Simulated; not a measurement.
# P2Na6, revPBE: a self-consistent calculation at fixed positions

Program: an electronic-structure code (development build), plane waves with its own PAW datasets. The cell is a slab in vacuum. It was generated, and needn't be a real material.

## Input

Lengths are in Å, energies in eV and positions fractional. Keys for the starting density, mixing and convergence are left out.

```yaml
crystal:
  lattice:
    - [5.050852, 0.0, 0.0]
    - [0.03768, 8.920169, 0.0]
    - [0.0, 0.0, 20.0764203]
  atoms:
    - { symbol: P, position: [0.228203, 0.247843, 0.56947816] }
    - { symbol: P, position: [0.237368, 0.758016, 0.44049151] }
    - { symbol: Na, position: [0.751127, 0.253916, 0.50177791] }
    - { symbol: Na, position: [0.758722, 0.763403, 0.48907568] }
    - { symbol: Na, position: [0.252433, 0.591014, 0.57661775] }
    - { symbol: Na, position: [0.2453, 0.087848, 0.42581044] }
    - { symbol: Na, position: [0.213945, 0.918628, 0.57555118] }
    - { symbol: Na, position: [0.217636, 0.428563, 0.42338225] }
kpoints:
  mp_grid: { grid: [4, 2, 1], shift: [0.0, 0.5, 0.0] }
magnetization:
  spin_polarized: false
scf:
  occupations: { method: methfessel_paxton, width: 0.1962 }
  lower_state_search: "off"
hamiltonian:
  pseudopotentials: { kind: paw }
  xc: revpbe
efield:
  axis: 3
  dipole_correction: true
basis:
  ecutwfc: 420
```

## Result

- Free energy: -10445.3457 eV per cell, -1305.6682 eV per atom (its zero depends on the PAW datasets)
- Energy extrapolated to zero smearing: -10445.3446 eV per cell
- Valence electrons: 64
- k-points at the start of the run: 4
- Spin: not polarised

Electrons near each atom are the smooth valence density's integral over a sphere (radii in Å: P 1.39, Na 1.40). The spheres may overlap, only waves up to 11 Å⁻¹ are summed, and the values aren't ionic charges.

| Atom | Electrons |
|---|---|
| P 1 | 4.11 |
| P 2 | 4.20 |
| Na 3 | 8.29 |
| Na 4 | 8.35 |
| Na 5 | 8.22 |
| Na 6 | 8.23 |
| Na 7 | 8.25 |
| Na 8 | 8.22 |

Long-wave Fourier components of the smooth valence density, as its integral over the cell times exp(-iG·r), in electrons:

| h k l | d, Å | Re | Im |
|---|---|---|---|
| 0 0 1 | 20.076 | -58.5 | -0.15 |
| 0 0 2 | 10.038 | 43.8 | 0.50 |
| 0 1 0 | 8.920 | 0.67 | 0.58 |
| 0 1 1 | 8.152 | -3.69 | -0.35 |
| 0 1 -1 | 8.152 | 2.26 | -0.84 |
| 0 0 3 | 6.692 | -24.3 | -1.10 |
| 0 1 2 | 6.668 | 6.10 | 0.20 |
| 0 1 -2 | 6.668 | -4.41 | 1.00 |
| 0 1 3 | 5.353 | -7.18 | -0.10 |
| 0 1 -3 | 5.353 | 5.23 | -0.88 |
| 1 0 0 | 5.051 | 4.72 | -22.7 |
| 0 0 4 | 5.019 | 5.19 | 1.89 |
| 1 0 1 | 4.898 | -3.57 | 18.5 |
| 1 0 -1 | 4.898 | -4.89 | 18.5 |

This state isn't known to be the ground state.
